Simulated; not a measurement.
# Si2Se2Zr2, revPBE: a self-consistent calculation at fixed positions

Program: an electronic-structure code (development build), plane waves with its own PAW datasets. The cell is a known structure type with other elements put in, at an estimated volume. It was generated, and needn't be a real material.

## Input

Lengths are in Å, energies in eV and positions fractional. Keys for the starting density, mixing and convergence are left out.

```yaml
crystal:
  lattice:
    - [3.616202, 0.0, 0.0]
    - [0.0, 3.616202, 0.0]
    - [0.0, 0.0, 8.220492]
  atoms:
    - { symbol: Si, position: [0.0, 0.0, 0.0] }
    - { symbol: Si, position: [0.5, 0.5, 0.0] }
    - { symbol: Se, position: [0.0, 0.5, 0.622] }
    - { symbol: Se, position: [0.5, 0.0, 0.378] }
    - { symbol: Zr, position: [0.0, 0.5, 0.271] }
    - { symbol: Zr, position: [0.5, 0.0, 0.729] }
kpoints:
  mp_grid: { grid: [5, 5, 3], shift: [0.5, 0.5, 0.5] }
magnetization:
  spin_polarized: false
scf:
  occupations: { method: fermi_dirac }
  lower_state_search: "off"
hamiltonian:
  pseudopotentials: { kind: paw }
  xc: revpbe
basis:
  ecutwfc: 420
```

## Result

- Free energy: -20606.2563 eV per cell, -3434.3760 eV per atom (its zero depends on the PAW datasets)
- Energy extrapolated to zero smearing: -20606.2296 eV per cell
- Valence electrons: 64
- k-points at the start of the run: 12
- Spin: not polarised

Electrons near each atom are the smooth valence density's integral over a sphere (radii in Å: Si 1.40, Se 1.40, Zr 1.40). The spheres may overlap, only waves up to 11 Å⁻¹ are summed, and the values aren't ionic charges.

| Atom | Electrons |
|---|---|
| Si 1 | 3.48 |
| Si 2 | 3.48 |
| Se 3 | 15.30 |
| Se 4 | 15.30 |
| Zr 5 | 10.14 |
| Zr 6 | 10.14 |

Long-wave Fourier components of the smooth valence density, as its integral over the cell times exp(-iG·r), in electrons:

| h k l | d, Å | Re | Im |
|---|---|---|---|
| 0 0 1 | 8.220 | -17.7 | 0.00 |
| 0 0 2 | 4.110 | -10.3 | 0.00 |
| 0 1 1 | 3.310 | 0.00 | -2.99 |
| 0 1 -1 | 3.310 | 0.00 | 2.99 |
| 1 0 1 | 3.310 | 0.00 | 2.99 |
| 1 0 -1 | 3.310 | 0.00 | -2.99 |
| 0 0 3 | 2.740 | 19.1 | 0.00 |
| 0 1 2 | 2.715 | 0.00 | 17.7 |
| 0 1 -2 | 2.715 | 0.00 | -17.7 |
| 1 0 2 | 2.715 | 0.00 | -17.7 |
| 1 0 -2 | 2.715 | 0.00 | 17.7 |
| 1 1 0 | 2.557 | -27.8 | 0.00 |
| 1 -1 0 | 2.557 | -27.8 | 0.00 |
| 1 1 1 | 2.442 | 15.6 | 0.00 |

This state isn't known to be the ground state.
